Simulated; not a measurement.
# C2Cu2Ge2, r2SCAN: a self-consistent calculation at fixed positions

Program: an electronic-structure code (development build), plane waves with its own PAW datasets. The cell is a known structure type with other elements put in, at an estimated volume. It was generated, and needn't be a real material.

## Input

Lengths are in Å, energies in eV and positions fractional. Keys for the starting density, mixing and convergence are left out.

```yaml
crystal:
  lattice:
    - [1.856708, 3.215908, 0.0]
    - [-1.856708, 3.215908, 0.0]
    - [0.0, 0.0, 6.428795]
  atoms:
    - { symbol: C, position: [0.0, 0.0, 0.0] }
    - { symbol: C, position: [0.0, 0.0, 0.5] }
    - { symbol: Cu, position: [0.3333, 0.3334, 0.25] }
    - { symbol: Cu, position: [0.6666, 0.6667, 0.75] }
    - { symbol: Ge, position: [0.3333, 0.3334, 0.75] }
    - { symbol: Ge, position: [0.6666, 0.6667, 0.25] }
kpoints:
  mp_grid: { grid: [6, 6, 3], shift: [0.0, 0.0, 0.5] }
magnetization:
  spin_polarized: false
scf:
  occupations: { method: gaussian, width: 0.0149 }
  lower_state_search: "off"
hamiltonian:
  pseudopotentials: { kind: paw }
  xc: r2scan
basis:
  ecutwfc: 500
```

## Result

- Free energy: -22358.9635 eV per cell, -3726.4939 eV per atom (its zero depends on the PAW datasets)
- Energy extrapolated to zero smearing: -22358.9630 eV per cell
- Valence electrons: 74
- k-points at the start of the run: 26
- Spin: not polarised

Electrons near each atom are the smooth valence density's integral over a sphere (radii in Å: C 1.06, Cu 1.40, Ge 1.40). The spheres may overlap, only waves up to 11 Å⁻¹ are summed, and the values aren't ionic charges.

| Atom | Electrons |
|---|---|
| C 1 | 3.20 |
| C 2 | 3.20 |
| Cu 3 | 19.18 |
| Cu 4 | 19.18 |
| Ge 5 | 13.41 |
| Ge 6 | 13.41 |

Long-wave Fourier components of the smooth valence density, as its integral over the cell times exp(-iG·r), in electrons:

| h k l | d, Å | Re | Im |
|---|---|---|---|
| 0 1 0 | 3.216 | -20.1 | 0.01 |
| 1 0 0 | 3.216 | -20.1 | -0.01 |
| 1 1 0 | 3.216 | -20.1 | 0.00 |
| 0 0 2 | 3.214 | -45.2 | 0.00 |
| 0 1 1 | 2.876 | -8.46 | 0.00 |
| 0 1 -1 | 2.876 | 8.46 | 0.00 |
| 1 0 1 | 2.876 | -8.46 | 0.00 |
| 1 0 -1 | 2.876 | 8.46 | 0.00 |
| 1 1 1 | 2.876 | 8.46 | 0.00 |
| 1 1 -1 | 2.876 | -8.46 | 0.00 |
| 0 1 2 | 2.273 | 23.5 | -0.01 |
| 0 1 -2 | 2.273 | 23.5 | -0.01 |
| 1 0 2 | 2.273 | 23.5 | 0.01 |
| 1 0 -2 | 2.273 | 23.5 | 0.01 |

This state isn't known to be the ground state.
